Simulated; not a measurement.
# GeAg2S4Ba, PBE: a self-consistent calculation at fixed positions

Program: an electronic-structure code (development build), plane waves with its own PAW datasets. The cell is strained, with displaced atoms. It was generated, and needn't be a real material.

## Input

Lengths are in Å, energies in eV and positions fractional. Keys for the starting density, mixing and convergence are left out.

```yaml
crystal:
  lattice:
    - [-3.328352, 3.326023, 3.829664]
    - [3.461385, -3.466031, 4.062209]
    - [3.37805, 3.515729, -3.948907]
  atoms:
    - { symbol: Ge, position: [0.498987, 0.490475, 0.006603] }
    - { symbol: Ag, position: [0.702517, 0.213661, 0.475583] }
    - { symbol: Ag, position: [0.270836, 0.763135, 0.517266] }
    - { symbol: S, position: [0.551779, 0.546688, 0.39745] }
    - { symbol: S, position: [0.481095, 0.849986, 0.000189] }
    - { symbol: S, position: [0.145609, 0.14532, 0.609915] }
    - { symbol: S, position: [0.838414, 0.461989, 0.987585] }
    - { symbol: Ba, position: [0.011765, 0.011936, 0.006474] }
kpoints:
  mp_grid: { grid: [4, 4, 4], shift: [0.0, 0.5, 0.5] }
magnetization:
  spin_polarized: false
scf:
  occupations: { method: fermi_dirac }
  lower_state_search: "off"
hamiltonian:
  pseudopotentials: { kind: paw }
  xc: pbe
basis:
  ecutwfc: 420
```

## Result

- Free energy: -29039.8840 eV per cell, -3629.9855 eV per atom (its zero depends on the PAW datasets)
- Energy extrapolated to zero smearing: -29039.8836 eV per cell
- Valence electrons: 86
- k-points at the start of the run: 32
- Spin: not polarised

Electrons near each atom are the smooth valence density's integral over a sphere (radii in Å: Ge 1.40, Ag 1.40, S 1.32, Ba 1.40). The spheres may overlap, only waves up to 11 Å⁻¹ are summed, and the values aren't ionic charges.

| Atom | Electrons |
|---|---|
| Ge 1 | 13.34 |
| Ag 2 | 18.03 |
| Ag 3 | 18.00 |
| S 4 | 5.41 |
| S 5 | 5.40 |
| S 6 | 5.35 |
| S 7 | 5.43 |
| Ba 8 | 7.35 |

Long-wave Fourier components of the smooth valence density, as the integral over the cell of the density times exp(-iG·r), in electrons:

| h k l | d, Å | Re | Im |
|---|---|---|---|
| 0 1 -1 | 5.259 | -9.73 | -1.17 |
| 0 1 0 | 5.254 | -3.63 | -0.52 |
| 1 0 -1 | 5.081 | -6.36 | -0.22 |
| 1 0 0 | 5.077 | -16.0 | 0.05 |
| 0 0 1 | 4.872 | -11.9 | -0.95 |
| 1 -1 0 | 4.798 | -11.4 | -0.98 |
| 1 1 -1 | 3.942 | -18.6 | -3.04 |
| 1 -1 1 | 3.419 | 32.0 | -0.10 |
| 1 -1 -1 | 3.418 | 32.2 | -0.03 |
| 0 2 -1 | 3.121 | 38.2 | 13.3 |
| 1 1 -2 | 3.067 | 37.4 | -4.60 |
| 1 1 0 | 3.063 | 36.1 | -5.38 |
| 2 0 -1 | 2.976 | 36.3 | 11.5 |
| 0 1 -2 | 2.883 | -7.48 | 4.10 |

This state isn't known to be the ground state.
